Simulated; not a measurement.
# Ag4K2O5, BLYP: a self-consistent calculation at fixed positions

Program: an electronic-structure code (development build), plane waves with its own PAW datasets. The cell is a crystal's, with a point defect. It was generated, and needn't be a real material.

## Input

Lengths are in Å, energies in eV and positions fractional. Keys for the starting density, mixing and convergence are left out.

```yaml
crystal:
  lattice:
    - [3.11744, 5.519369, 0.255096]
    - [-3.259276, 5.601258, 0.086845]
    - [-3.038593, 2.097845, 6.160315]
  atoms:
    - { symbol: Ag, position: [0.002377, 0.483457, 0.020088] }
    - { symbol: Ag, position: [0.511114, 0.00864, 0.004542] }
    - { symbol: Ag, position: [0.50823, 0.481962, 0.003709] }
    - { symbol: Ag, position: [0.989496, 0.998251, 0.004903] }
    - { symbol: K, position: [0.184015, 0.666733, 0.483736] }
    - { symbol: K, position: [0.836777, 0.344458, 0.488137] }
    - { symbol: O, position: [0.125881, 0.760588, 0.865062] }
    - { symbol: O, position: [0.132627, 0.276087, 0.848805] }
    - { symbol: O, position: [0.594051, 0.268442, 0.85285] }
    - { symbol: O, position: [0.874605, 0.246672, 0.164333] }
    - { symbol: O, position: [0.888032, 0.704501, 0.168416] }
kpoints:
  mp_grid: { grid: [4, 4, 3], shift: [0.0, 0.0, 0.0] }
magnetization:
  spin_polarized: false
scf:
  occupations: { method: tetrahedron }
  lower_state_search: "off"
hamiltonian:
  pseudopotentials: { kind: paw }
  xc: blyp
basis:
  ecutwfc: 420
```

## Result

- Free energy: -36347.5595 eV per cell, -3304.3236 eV per atom (its zero depends on the PAW datasets)
- Valence electrons: 124
- k-points at the start of the run: 26
- Spin: not polarised

Electrons near each atom are the smooth valence density's integral over a sphere (radii in Å: Ag 1.40, K 1.40, O 0.95). The spheres may overlap, only waves up to 11 Å⁻¹ are summed, and the values aren't ionic charges.

| Atom | Electrons |
|---|---|
| Ag 1 | 18.51 |
| Ag 2 | 18.49 |
| Ag 3 | 18.30 |
| Ag 4 | 18.35 |
| K 5 | 7.84 |
| K 6 | 7.88 |
| O 7 | 5.59 |
| O 8 | 5.56 |
| O 9 | 5.74 |
| O 10 | 5.66 |
| O 11 | 5.64 |

Long-wave Fourier components of the smooth valence density, as its integral over the cell times exp(-iG·r), in electrons:

| h k l | d, Å | Re | Im |
|---|---|---|---|
| 0 0 1 | 6.171 | 69.1 | -1.23 |
| 1 0 0 | 5.351 | 17.9 | 4.96 |
| 0 1 1 | 5.329 | 11.1 | -5.12 |
| 1 1 0 | 5.224 | 9.95 | 6.12 |
| 1 1 1 | 4.902 | -8.87 | 9.90 |
| 0 1 0 | 4.821 | -9.71 | -9.45 |
| 1 0 -1 | 4.546 | -10.5 | 10.5 |
| 1 0 1 | 3.677 | 8.86 | -3.04 |
| 0 1 2 | 3.537 | -1.01 | 0.37 |
| 1 1 -1 | 3.447 | 0.08 | 1.91 |
| 1 2 1 | 3.239 | -2.54 | 3.59 |
| 1 -1 -1 | 3.184 | 6.07 | -4.74 |
| 1 1 2 | 3.176 | 1.36 | 7.78 |
| 2 1 0 | 3.161 | 5.93 | -4.36 |

This state isn't known to be the ground state.
